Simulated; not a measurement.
# Bi2O9SrTa2, a composed functional: a self-consistent calculation at fixed positions

Program: an electronic-structure code (development build), plane waves with its own PAW datasets. The cell is strained, with displaced atoms. It was generated, and needn't be a real material.

## Input

Lengths are in Å, energies in eV and positions fractional. Keys for the starting density, mixing and convergence are left out.

```yaml
crystal:
  lattice:
    - [-1.92082173, 1.94499476, 12.4688022]
    - [1.97615042, -1.96660409, 12.48081937]
    - [1.9116817, 1.95746406, -12.47217742]
  atoms:
    - { symbol: Bi, position: [0.20876249, 0.18441491, 0.99725329] }
    - { symbol: Bi, position: [0.7935588, 0.80141009, 0.99473679] }
    - { symbol: O, position: [0.51715412, 0.50291164, 0.01898572] }
    - { symbol: O, position: [0.3619533, 0.34577157, 0.01062192] }
    - { symbol: O, position: [0.65952368, 0.65335519, 0.00440714] }
    - { symbol: Sr, position: [0.00240868, 0.99066671, 0.99048793] }
    - { symbol: O, position: [0.74855041, 0.25697918, 0.50377838] }
    - { symbol: O, position: [0.22868072, 0.74980373, 0.47989078] }
    - { symbol: O, position: [0.57029814, 0.0708233, 0.48908967] }
    - { symbol: O, position: [0.06349524, 0.56901765, 0.47973284] }
    - { symbol: O, position: [0.4250311, 0.91458539, 0.49427149] }
    - { symbol: O, position: [0.92703619, 0.43029717, 0.50833815] }
    - { symbol: Ta, position: [0.42961701, 0.4004161, 0.00015612] }
    - { symbol: Ta, position: [0.59444354, 0.58932122, 0.00675527] }
kpoints:
  mp_grid: { grid: [5, 5, 7], shift: [0.0, 0.0, 0.5] }
magnetization:
  spin_polarized: false
scf:
  occupations: { method: fermi_dirac }
  lower_state_search: "off"
hamiltonian:
  pseudopotentials: { kind: paw }
  xc:
    exchange: { pbe: { weight: 1.0, kappa: 0.682, mu: 0.24 } }
    correlation: pbe
basis:
  ecutwfc: 420
```

## Result

- Free energy: -53439.2383 eV per cell, -3817.0885 eV per atom (its zero depends on the PAW datasets)
- Energy extrapolated to zero smearing: -53439.2326 eV per cell
- Valence electrons: 120
- k-points at the start of the run: 88
- Spin: not polarised

Electrons near each atom are the smooth valence density's integral over a sphere (radii in Å: Bi 1.40, O 0.95, Sr 1.40, Ta 1.40). The spheres may overlap, only waves up to 11 Å⁻¹ are summed, and the values aren't ionic charges.

| Atom | Electrons |
|---|---|
| Bi 1 | 12.53 |
| Bi 2 | 12.55 |
| O 3 | 5.73 |
| O 4 | 5.92 |
| O 5 | 5.96 |
| Sr 6 | 8.07 |
| O 7 | 5.65 |
| O 8 | 5.65 |
| O 9 | 5.82 |
| O 10 | 5.82 |
| O 11 | 5.84 |
| O 12 | 5.83 |
| Ta 13 | 12.82 |
| Ta 14 | 12.82 |

Long-wave Fourier components of the smooth valence density, as the integral over the cell of the density times exp(-iG·r), in electrons:

| h k l | d, Å | Re | Im |
|---|---|---|---|
| 1 1 -1 | 12.475 | 1.79 | -0.58 |
| 2 2 -2 | 6.237 | 3.43 | 0.62 |
| 3 3 -3 | 4.158 | -19.9 | 0.41 |
| 0 1 -1 | 3.857 | -12.0 | -1.67 |
| 1 0 0 | 3.854 | -13.5 | 2.11 |
| 0 1 0 | 3.844 | -12.1 | 0.69 |
| 1 0 -1 | 3.839 | -13.8 | -0.07 |
| 1 2 -2 | 3.535 | -3.48 | -0.75 |
| 2 1 -1 | 3.530 | -4.01 | -0.58 |
| 1 2 -1 | 3.528 | -3.76 | -0.56 |
| 2 1 -2 | 3.516 | -3.69 | -0.65 |
| 4 4 -4 | 3.119 | -12.1 | -0.92 |
| 2 3 -3 | 3.076 | 27.0 | 0.67 |
| 2 3 -2 | 3.073 | 26.7 | 0.77 |

This state isn't known to be the ground state.
